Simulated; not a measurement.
# Cs2InAgCl6, PBEsol: a self-consistent calculation at fixed positions

Program: an electronic-structure code (development build), plane waves with its own PAW datasets. The cell is strained, with displaced atoms. It was generated, and needn't be a real material.

## Input

Lengths are in Å, energies in eV and positions fractional. Keys for the starting density, mixing and convergence are left out.

```yaml
crystal:
  lattice:
    - [0.048705, 5.346922, 5.486327]
    - [5.19889, 0.00586, 5.529172]
    - [5.210884, 5.401761, -0.006133]
  atoms:
    - { symbol: Cs, position: [0.241092, 0.25141, 0.256757] }
    - { symbol: Cs, position: [0.741936, 0.7688, 0.747494] }
    - { symbol: In, position: [0.99515, 0.996502, 0.99341] }
    - { symbol: Ag, position: [0.499683, 0.494862, 0.503327] }
    - { symbol: Cl, position: [0.760163, 0.238899, 0.239252] }
    - { symbol: Cl, position: [0.259122, 0.74876, 0.239753] }
    - { symbol: Cl, position: [0.245006, 0.751989, 0.769897] }
    - { symbol: Cl, position: [0.753788, 0.237629, 0.761532] }
    - { symbol: Cl, position: [0.238502, 0.23507, 0.773218] }
    - { symbol: Cl, position: [0.754582, 0.753399, 0.247954] }
kpoints:
  mp_grid: { grid: [3, 3, 3], shift: [0.0, 0.0, 0.0] }
magnetization:
  spin_polarized: false
scf:
  occupations: { method: fermi_dirac }
  lower_state_search: "off"
hamiltonian:
  pseudopotentials: { kind: paw }
  xc: pbesol
basis:
  ecutwfc: 420
```

## Result

- Free energy: -30597.6883 eV per cell, -3059.7688 eV per atom (its zero depends on the PAW datasets)
- Energy extrapolated to zero smearing: -30597.6867 eV per cell
- Valence electrons: 92
- k-points at the start of the run: 14
- Spin: not polarised

Electrons near each atom are the smooth valence density's integral over a sphere (radii in Å: Cs 1.40, In 1.40, Ag 1.40, Cl 1.28). The spheres may overlap, only waves up to 11 Å⁻¹ are summed, and the values aren't ionic charges.

| Atom | Electrons |
|---|---|
| Cs 1 | 6.67 |
| Cs 2 | 6.67 |
| In 3 | 11.32 |
| Ag 4 | 17.82 |
| Cl 5 | 6.19 |
| Cl 6 | 6.16 |
| Cl 7 | 6.21 |
| Cl 8 | 6.19 |
| Cl 9 | 6.16 |
| Cl 10 | 6.16 |

Long-wave Fourier components of the smooth valence density, as its integral over the cell times exp(-iG·r), in electrons:

| h k l | d, Å | Re | Im |
|---|---|---|---|
| 0 0 1 | 6.205 | -3.46 | 0.66 |
| 1 1 1 | 6.197 | -4.81 | 0.72 |
| 0 1 0 | 6.184 | -3.67 | -0.28 |
| 1 0 0 | 6.120 | -5.01 | 0.29 |
| 1 1 0 | 5.511 | 26.2 | 0.74 |
| 1 0 1 | 5.371 | 26.0 | -0.56 |
| 0 1 1 | 5.180 | 26.0 | 1.85 |
| 0 1 -1 | 3.864 | 23.1 | -0.71 |
| 2 1 1 | 3.829 | 22.8 | 1.58 |
| 1 2 1 | 3.788 | 22.7 | 0.93 |
| 1 0 -1 | 3.761 | 22.8 | -0.44 |
| 1 1 2 | 3.750 | 22.7 | 0.55 |
| 1 -1 0 | 3.707 | 22.5 | 1.66 |
| 1 2 0 | 3.307 | -6.55 | -0.32 |

This state isn't known to be the ground state.
